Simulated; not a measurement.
# TlOs2Si2H4PtNa2, r2SCAN: a self-consistent calculation at fixed positions

Program: an electronic-structure code (development build), plane waves with its own PAW datasets. The cell is a stack of two films. It was generated, and needn't be a real material.

## Input

Lengths are in Å, energies in eV and positions fractional. Keys for the starting density, mixing and convergence are left out.

```yaml
crystal:
  lattice:
    - [4.626307, -0.006932, -0.05613]
    - [2.204805, -4.790714, 0.017863]
    - [-0.105355, -0.078521, 8.575068]
  atoms:
    - { symbol: Tl, position: [0.046232, 0.052215, 0.216485] }
    - { symbol: Os, position: [0.772557, 0.632292, 0.333616] }
    - { symbol: Os, position: [0.322678, 0.49321, 0.113242] }
    - { symbol: Si, position: [0.381759, 0.419001, 0.390866] }
    - { symbol: Si, position: [0.728564, 0.701126, 0.056844] }
    - { symbol: H, position: [0.001725, 0.659515, 0.845205] }
    - { symbol: H, position: [0.551435, 0.122816, 0.849601] }
    - { symbol: H, position: [0.41163, 0.938073, 0.64561] }
    - { symbol: H, position: [0.834268, 0.533226, 0.639555] }
    - { symbol: Pt, position: [0.709519, 0.821056, 0.749083] }
    - { symbol: Na, position: [0.064987, 0.154947, 0.870665] }
    - { symbol: Na, position: [0.374802, 0.481645, 0.62305] }
kpoints:
  mp_grid: { grid: [4, 4, 2], shift: [0.0, 0.5, 0.0] }
magnetization:
  spin_polarized: false
scf:
  occupations: { method: gaussian, width: 0.063 }
  lower_state_search: "off"
hamiltonian:
  pseudopotentials: { kind: paw }
  xc: r2scan
basis:
  ecutwfc: 500
```

## Result

- Free energy: -51103.4451 eV per cell, -4258.6204 eV per atom (its zero depends on the PAW datasets)
- Energy extrapolated to zero smearing: -51103.4406 eV per cell
- Valence electrons: 93
- k-points at the start of the run: 16
- Spin: not polarised

Electrons near each atom are the smooth valence density's integral over a sphere (radii in Å: Tl 1.40, Os 1.40, Si 1.40, H 0.66, Pt 1.40, Na 1.40). The spheres may overlap, only waves up to 11 Å⁻¹ are summed, and the values aren't ionic charges.

| Atom | Electrons |
|---|---|
| Tl 1 | 11.25 |
| Os 2 | 14.69 |
| Os 3 | 14.75 |
| Si 4 | 3.50 |
| Si 5 | 3.38 |
| H 6 | 0.82 |
| H 7 | 0.67 |
| H 8 | 0.79 |
| H 9 | 0.68 |
| Pt 10 | 17.58 |
| Na 11 | 8.31 |
| Na 12 | 8.63 |

Long-wave Fourier components of the smooth valence density, as its integral over the cell times exp(-iG·r), in electrons:

| h k l | d, Å | Re | Im |
|---|---|---|---|
| 0 0 1 | 8.572 | 6.36 | -5.50 |
| 0 1 0 | 4.787 | -11.7 | 13.3 |
| 0 0 2 | 4.286 | -25.8 | -4.82 |
| 0 1 1 | 4.213 | 2.46 | 4.96 |
| 1 0 0 | 4.198 | 1.31 | 4.66 |
| 0 1 -1 | 4.147 | 9.34 | -18.2 |
| 1 1 0 | 4.130 | -7.96 | 1.19 |
| 1 0 -1 | 3.816 | 13.3 | -1.98 |
| 1 1 -1 | 3.741 | 9.66 | 11.8 |
| 1 0 1 | 3.727 | -0.35 | -16.7 |
| 1 1 1 | 3.702 | 1.31 | -11.1 |
| 0 1 2 | 3.223 | -11.3 | -0.17 |
| 0 1 -2 | 3.164 | -9.45 | -21.8 |
| 1 0 -2 | 3.045 | 12.3 | -26.9 |

This state isn't known to be the ground state.
